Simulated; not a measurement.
# C2Y4, a composed functional: a self-consistent calculation at fixed positions

Program: an electronic-structure code (development build), plane waves with its own PAW datasets. The cell is strained, with displaced atoms. It was generated, and needn't be a real material.

## Input

Lengths are in Å, energies in eV and positions fractional. Keys for the starting density, mixing and convergence are left out.

```yaml
crystal:
  lattice:
    - [5.653581, 3.316083, -0.055064]
    - [-1.835363, 3.230929, 0.008693]
    - [-0.077243, -2.181967, 5.934533]
  atoms:
    - { symbol: C, position: [0.996067, 0.988794, 0.998812] }
    - { symbol: C, position: [0.496851, 0.511872, 0.994462] }
    - { symbol: "Y", position: [0.133761, 0.382802, 0.780409] }
    - { symbol: "Y", position: [0.628525, 0.881622, 0.769102] }
    - { symbol: "Y", position: [0.358467, 0.115424, 0.228138] }
    - { symbol: "Y", position: [0.872843, 0.62693, 0.217752] }
kpoints:
  mp_grid: { grid: [3, 5, 3], shift: [0.5, 0.0, 0.5] }
magnetization:
  spin_polarized: false
scf:
  occupations: { method: methfessel_paxton, width: 0.0611 }
  lower_state_search: "off"
hamiltonian:
  pseudopotentials: { kind: paw }
  xc: { exchange: { slater: 0.7, rpw86: 0.3 }, correlation: pbe }
basis:
  ecutwfc: 420
```

## Result

- Free energy: -15516.3790 eV per cell, -2586.0632 eV per atom (its zero depends on the PAW datasets)
- Energy extrapolated to zero smearing: -15516.3787 eV per cell
- Valence electrons: 52
- k-points at the start of the run: 23
- Spin: not polarised

Electrons near each atom are the smooth valence density's integral over a sphere (radii in Å: C 1.06, Y 1.40). The spheres may overlap, only waves up to 11 Å⁻¹ are summed, and the values aren't ionic charges.

| Atom | Electrons |
|---|---|
| C 1 | 3.60 |
| C 2 | 3.54 |
| Y 3 | 8.89 |
| Y 4 | 8.86 |
| Y 5 | 8.85 |
| Y 6 | 8.88 |

Long-wave Fourier components of the smooth valence density, as its integral over the cell times exp(-iG·r), in electrons:

| h k l | d, Å | Re | Im |
|---|---|---|---|
| 1 0 0 | 6.425 | 0.40 | -0.74 |
| 0 0 1 | 5.929 | 13.0 | 0.20 |
| 1 0 -1 | 4.862 | 1.19 | 0.70 |
| 1 0 1 | 3.983 | 0.32 | -0.81 |
| 0 1 0 | 3.550 | 0.26 | 0.81 |
| 0 1 -1 | 3.541 | -0.75 | 0.89 |
| 2 0 0 | 3.212 | 2.98 | 0.15 |
| 1 1 -1 | 3.201 | 3.36 | 0.09 |
| 1 -1 0 | 3.169 | 5.38 | 0.14 |
| 2 0 -1 | 3.092 | -16.4 | -0.16 |
| 1 1 0 | 3.050 | -16.2 | 0.12 |
| 1 -1 1 | 3.010 | -15.7 | -0.36 |
| 0 0 2 | 2.965 | -14.5 | -0.07 |
| 1 0 -2 | 2.920 | -0.78 | 0.65 |

This state isn't known to be the ground state.
